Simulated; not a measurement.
# HoRh2B2, r2SCAN: a self-consistent calculation at fixed positions

Program: an electronic-structure code (development build), plane waves with its own PAW datasets. The cell is a known structure type with other elements put in, at an estimated volume. It was generated, and needn't be a real material.

## Input

Lengths are in Å, energies in eV and positions fractional. Keys for the starting density, mixing and convergence are left out.

```yaml
crystal:
  lattice:
    - [0.0, 3.751147, 0.0]
    - [3.751147, 0.0, 0.0]
    - [1.875574, 1.875574, -4.620031]
  atoms:
    - { symbol: Ho, position: [0.0, 0.0, 0.0] }
    - { symbol: Rh, position: [0.75, 0.25, 0.5] }
    - { symbol: Rh, position: [0.25, 0.75, 0.5] }
    - { symbol: B, position: [0.377, 0.377, 0.246] }
    - { symbol: B, position: [0.623, 0.623, 0.754] }
kpoints:
  mp_grid: { grid: [5, 5, 4], shift: [0.0, 0.0, 0.5] }
magnetization:
  spin_polarized: false
scf:
  occupations: { method: gaussian, width: 0.0212 }
hamiltonian:
  pseudopotentials: { kind: paw }
  xc: r2scan
basis:
  ecutwfc: 500
```

## Result

- Free energy: -24474.6268 eV per cell, -4894.9254 eV per atom (its zero depends on the PAW datasets)
- Energy extrapolated to zero smearing: -24474.6226 eV per cell
- Valence electrons: 61
- k-points at the start of the run: 50 (the crystal's symmetry wasn't imposed)
- Spin: not polarised

Electrons near each atom are the smooth valence density's integral over a sphere (radii in Å: Ho 1.40, Rh 1.40, B 1.15). The spheres may overlap, only waves up to 11 Å⁻¹ are summed, and the values aren't ionic charges.

| Atom | Electrons |
|---|---|
| Ho 1 | 19.01 |
| Rh 2 | 16.77 |
| Rh 3 | 16.77 |
| B 4 | 2.85 |
| B 5 | 2.85 |

Long-wave Fourier components of the smooth valence density, as its integral over the cell times exp(-iG·r), in electrons:

| h k l | d, Å | Re | Im |
|---|---|---|---|
| 0 0 1 | 4.620 | -10.7 | 0.00 |
| 0 1 1 | 3.476 | 12.5 | 0.00 |
| 1 0 1 | 3.476 | 12.5 | 0.00 |
| 0 1 0 | 3.476 | 12.5 | 0.00 |
| 1 0 0 | 3.476 | 12.5 | 0.00 |
| 1 -1 0 | 2.652 | -4.58 | 0.00 |
| 1 1 1 | 2.652 | -4.58 | 0.00 |
| 0 1 2 | 2.380 | 12.4 | 0.00 |
| 1 0 2 | 2.380 | 12.4 | 0.00 |
| 0 1 -1 | 2.380 | 12.4 | 0.00 |
| 1 0 -1 | 2.380 | 12.4 | 0.00 |
| 0 0 2 | 2.310 | 25.5 | 0.00 |
| 1 1 2 | 2.300 | 27.1 | 0.00 |
| 1 -1 1 | 2.300 | 27.1 | 0.00 |

This state isn't known to be the ground state.
